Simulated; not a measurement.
# O8B4S2La2, a composed functional: a self-consistent calculation at fixed positions

Program: an electronic-structure code (development build), plane waves with its own PAW datasets. The cell is a known structure type with other elements put in, at an estimated volume, with no exact symmetry. It was generated, and needn't be a real material.

## Input

Lengths are in Å, energies in eV and positions fractional. Keys for the starting density, mixing and convergence are left out.

```yaml
crystal:
  lattice:
    - [4.29725325, 0.06604212, 0.00668241]
    - [2.16226666, 6.39753395, -0.00986925]
    - [0.14130354, 1.14762891, 8.20483563]
  atoms:
    - { symbol: O, position: [0.53962, 0.637131, 0.189303] }
    - { symbol: O, position: [0.506853, 0.362821, 0.814102] }
    - { symbol: B, position: [0.440015, 0.428219, 0.162828] }
    - { symbol: B, position: [0.492296, 0.591184, 0.797245] }
    - { symbol: O, position: [0.65262, 0.225863, 0.213484] }
    - { symbol: O, position: [0.3638, 0.777925, 0.80074] }
    - { symbol: B, position: [0.848893, 0.641344, 0.154393] }
    - { symbol: B, position: [0.171993, 0.359089, 0.853051] }
    - { symbol: O, position: [0.113838, 0.464094, 0.167926] }
    - { symbol: O, position: [0.875747, 0.539931, 0.804064] }
    - { symbol: O, position: [0.835999, 0.872238, 0.086332] }
    - { symbol: O, position: [0.16947, 0.157479, 0.922989] }
    - { symbol: S, position: [0.86553, 0.806537, 0.460125] }
    - { symbol: S, position: [0.108443, 0.190474, 0.538901] }
    - { symbol: La, position: [0.22059, 0.023625, 0.230513] }
    - { symbol: La, position: [0.782009, 0.986293, 0.75571] }
kpoints:
  mp_grid: { grid: [5, 3, 3], shift: [0.5, 0.0, 0.0] }
magnetization:
  spin_polarized: false
scf:
  occupations: { method: methfessel_paxton, width: 0.0115 }
  lower_state_search: "off"
hamiltonian:
  pseudopotentials: { kind: paw }
  xc: { exchange: { rpw86: 0.29, slater: 0.71 }, correlation: pbe }
basis:
  ecutwfc: 420
```

## Result

- Free energy: -18986.7660 eV per cell, -1186.6729 eV per atom (its zero depends on the PAW datasets)
- Energy extrapolated to zero smearing: -18986.7659 eV per cell
- Valence electrons: 94
- k-points at the start of the run: 23
- Spin: not polarised

Electrons near each atom are the smooth valence density's integral over a sphere (radii in Å: O 0.95, B 1.15, S 1.32, La 1.40). The spheres may overlap, only waves up to 11 Å⁻¹ are summed, and the values aren't ionic charges.

| Atom | Electrons |
|---|---|
| O 1 | 5.85 |
| O 2 | 5.83 |
| B 3 | 4.63 |
| B 4 | 5.10 |
| O 5 | 5.79 |
| O 6 | 5.98 |
| B 7 | 4.88 |
| B 8 | 4.52 |
| O 9 | 6.06 |
| O 10 | 5.81 |
| O 11 | 5.62 |
| O 12 | 5.74 |
| S 13 | 5.04 |
| S 14 | 5.07 |
| La 15 | 8.13 |
| La 16 | 8.12 |

Long-wave Fourier components of the smooth valence density, as its integral over the cell times exp(-iG·r), in electrons:

| h k l | d, Å | Re | Im |
|---|---|---|---|
| 0 0 1 | 8.207 | 18.6 | 0.16 |
| 0 1 0 | 6.304 | 3.87 | -0.80 |
| 0 1 1 | 5.365 | -5.50 | -1.56 |
| 0 1 -1 | 4.700 | -5.34 | 0.04 |
| 0 0 2 | 4.104 | -25.8 | -2.02 |
| 1 1 0 | 4.085 | -2.71 | -0.83 |
| 1 0 0 | 4.048 | 2.61 | 1.66 |
| 1 1 1 | 3.751 | -0.31 | 0.94 |
| 0 1 2 | 3.676 | 9.75 | -1.05 |
| 1 0 -1 | 3.669 | -1.91 | -0.92 |
| 1 0 1 | 3.594 | -3.58 | -2.19 |
| 1 1 -1 | 3.570 | -2.18 | -0.74 |
| 0 1 -2 | 3.243 | 3.76 | -0.75 |
| 0 2 0 | 3.152 | 0.84 | -0.41 |

This state isn't known to be the ground state.
